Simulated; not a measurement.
# S8Dy3Cu4, a composed functional: a self-consistent calculation at fixed positions

Program: an electronic-structure code (development build), plane waves with its own PAW datasets. The cell is a crystal's, with a point defect. It was generated, and needn't be a real material.

## Input

Lengths are in Å, energies in eV and positions fractional. Keys for the starting density, mixing and convergence are left out.

```yaml
crystal:
  lattice:
    - [13.131089, 0.023392, 0.246096]
    - [0.006934, 4.042415, -0.090585]
    - [0.115014, -0.142818, 6.136208]
  atoms:
    - { symbol: S, position: [0.295927, 0.244426, 0.22287] }
    - { symbol: S, position: [0.205859, 0.740447, 0.727112] }
    - { symbol: S, position: [0.795914, 0.257213, 0.264988] }
    - { symbol: S, position: [0.709354, 0.749431, 0.763563] }
    - { symbol: S, position: [0.457454, 0.24787, 0.768051] }
    - { symbol: S, position: [0.038946, 0.741973, 0.255754] }
    - { symbol: S, position: [0.963234, 0.250277, 0.744563] }
    - { symbol: S, position: [0.539872, 0.74351, 0.242127] }
    - { symbol: Dy, position: [0.136335, 0.255246, 0.499142] }
    - { symbol: Dy, position: [0.363691, 0.756324, 0.990384] }
    - { symbol: Dy, position: [0.865887, 0.756909, 0.509934] }
    - { symbol: Cu, position: [0.444888, 0.25143, 0.385337] }
    - { symbol: Cu, position: [0.053428, 0.746452, 0.879748] }
    - { symbol: Cu, position: [0.947185, 0.250834, 0.113833] }
    - { symbol: Cu, position: [0.552287, 0.754762, 0.612996] }
kpoints:
  mp_grid: { grid: [2, 5, 3], shift: [0.0, 0.0, 0.0] }
magnetization:
  spin_polarized: false
scf:
  occupations: { method: fermi_dirac }
  lower_state_search: standard
hamiltonian:
  pseudopotentials: { kind: paw }
  xc: { exchange: r2scan, correlation: pbe }
basis:
  ecutwfc: 500
```

## Result

- Free energy: -65621.7638 eV per cell, -4374.7843 eV per atom (its zero depends on the PAW datasets)
- Energy extrapolated to zero smearing: -65621.3811 eV per cell
- Valence electrons: 184
- k-points at the start of the run: 16
- Spin: not polarised

Electrons near each atom are the smooth valence density's integral over a sphere (radii in Å: S 1.32, Dy 1.40, Cu 1.40). The spheres may overlap, only waves up to 11 Å⁻¹ are summed, and the values aren't ionic charges.

| Atom | Electrons |
|---|---|
| S 1 | 5.58 |
| S 2 | 5.58 |
| S 3 | 5.37 |
| S 4 | 5.20 |
| S 5 | 5.41 |
| S 6 | 5.50 |
| S 7 | 5.53 |
| S 8 | 5.25 |
| Dy 9 | 17.82 |
| Dy 10 | 17.83 |
| Dy 11 | 17.82 |
| Cu 12 | 18.50 |
| Cu 13 | 18.68 |
| Cu 14 | 18.69 |
| Cu 15 | 18.42 |

Long-wave Fourier components of the smooth valence density, as its integral over the cell times exp(-iG·r), in electrons:

| h k l | d, Å | Re | Im |
|---|---|---|---|
| 1 0 0 | 13.124 | 13.0 | -15.2 |
| 2 0 0 | 6.562 | 49.0 | 18.2 |
| 0 0 1 | 6.128 | -17.2 | 2.38 |
| 1 0 1 | 5.635 | 14.2 | -11.8 |
| 1 0 -1 | 5.474 | 13.7 | -13.1 |
| 2 0 1 | 4.565 | 28.3 | 15.8 |
| 2 0 -1 | 4.397 | -24.4 | 15.7 |
| 3 0 0 | 4.375 | -12.1 | -8.97 |
| 0 1 0 | 4.039 | 0.03 | 14.7 |
| 1 1 0 | 3.866 | -12.3 | -8.76 |
| 1 -1 0 | 3.855 | 9.81 | 9.93 |
| 3 0 1 | 3.626 | 61.6 | -7.77 |
| 3 0 -1 | 3.499 | 59.1 | -7.37 |
| 2 1 0 | 3.447 | 10.4 | 0.23 |

This state isn't known to be the ground state.
